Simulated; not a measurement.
# Na2MgC2O6, a composed functional: a self-consistent calculation at fixed positions

Program: an electronic-structure code (development build), plane waves with its own PAW datasets. The cell is strained, with displaced atoms. It was generated, and needn't be a real material.

## Input

Lengths are in Å, energies in eV and positions fractional. Keys for the starting density, mixing and convergence are left out.

```yaml
crystal:
  lattice:
    - [2.429636, 4.185492, 0.017667]
    - [-2.433856, 4.187928, 0.02143]
    - [-0.002757, -2.766155, 5.373004]
  atoms:
    - { symbol: Na, position: [0.208093, 0.211434, 0.596526] }
    - { symbol: Na, position: [0.79417, 0.812733, 0.398841] }
    - { symbol: Mg, position: [0.002359, 0.983232, 0.01192] }
    - { symbol: C, position: [0.605662, 0.591119, 0.791292] }
    - { symbol: C, position: [0.421865, 0.414907, 0.231052] }
    - { symbol: O, position: [0.811231, 0.291491, 0.766932] }
    - { symbol: O, position: [0.66685, 0.816943, 0.782139] }
    - { symbol: O, position: [0.279724, 0.696719, 0.777937] }
    - { symbol: O, position: [0.208218, 0.688721, 0.229922] }
    - { symbol: O, position: [0.296792, 0.19077, 0.219526] }
    - { symbol: O, position: [0.710974, 0.326597, 0.244644] }
kpoints:
  mp_grid: { grid: [5, 5, 4], shift: [0.0, 0.5, 0.0] }
magnetization:
  spin_polarized: false
scf:
  occupations: { method: fermi_dirac }
  lower_state_search: "off"
hamiltonian:
  pseudopotentials: { kind: paw }
  xc: { exchange: r2scan, correlation: pbe }
basis:
  ecutwfc: 500
```

## Result

- Free energy: -8824.3408 eV per cell, -802.2128 eV per atom (its zero depends on the PAW datasets)
- Energy extrapolated to zero smearing: -8824.3408 eV per cell
- Valence electrons: 72
- k-points at the start of the run: 51
- Spin: not polarised

Electrons near each atom are the smooth valence density's integral over a sphere (radii in Å: Na 1.40, Mg 1.40, C 1.06, O 0.95). The spheres may overlap, only waves up to 11 Å⁻¹ are summed, and the values aren't ionic charges.

| Atom | Electrons |
|---|---|
| Na 1 | 8.41 |
| Na 2 | 8.38 |
| Mg 3 | 10.17 |
| C 4 | 5.65 |
| C 5 | 6.04 |
| O 6 | 6.03 |
| O 7 | 6.05 |
| O 8 | 5.94 |
| O 9 | 6.17 |
| O 10 | 5.89 |
| O 11 | 6.14 |

Long-wave Fourier components of the smooth valence density, as the integral over the cell of the density times exp(-iG·r), in electrons:

| h k l | d, Å | Re | Im |
|---|---|---|---|
| 0 0 1 | 5.386 | 1.53 | -0.97 |
| 0 1 0 | 4.077 | 4.79 | 0.54 |
| 1 0 0 | 4.072 | 4.57 | -0.67 |
| 1 1 -1 | 4.044 | 4.55 | 0.75 |
| 1 1 0 | 3.731 | 5.57 | 0.13 |
| 1 0 -1 | 3.724 | 6.45 | -0.09 |
| 0 1 -1 | 3.723 | 6.63 | 1.85 |
| 0 1 1 | 2.923 | 0.68 | 2.23 |
| 1 0 1 | 2.917 | 0.70 | -1.08 |
| 1 1 -2 | 2.893 | -0.62 | 1.37 |
| 0 0 2 | 2.693 | -16.6 | 0.65 |
| 1 1 1 | 2.570 | 25.5 | -1.32 |
| 1 0 -2 | 2.558 | 27.2 | 1.40 |
| 0 1 -2 | 2.555 | 27.3 | 1.06 |

This state isn't known to be the ground state.
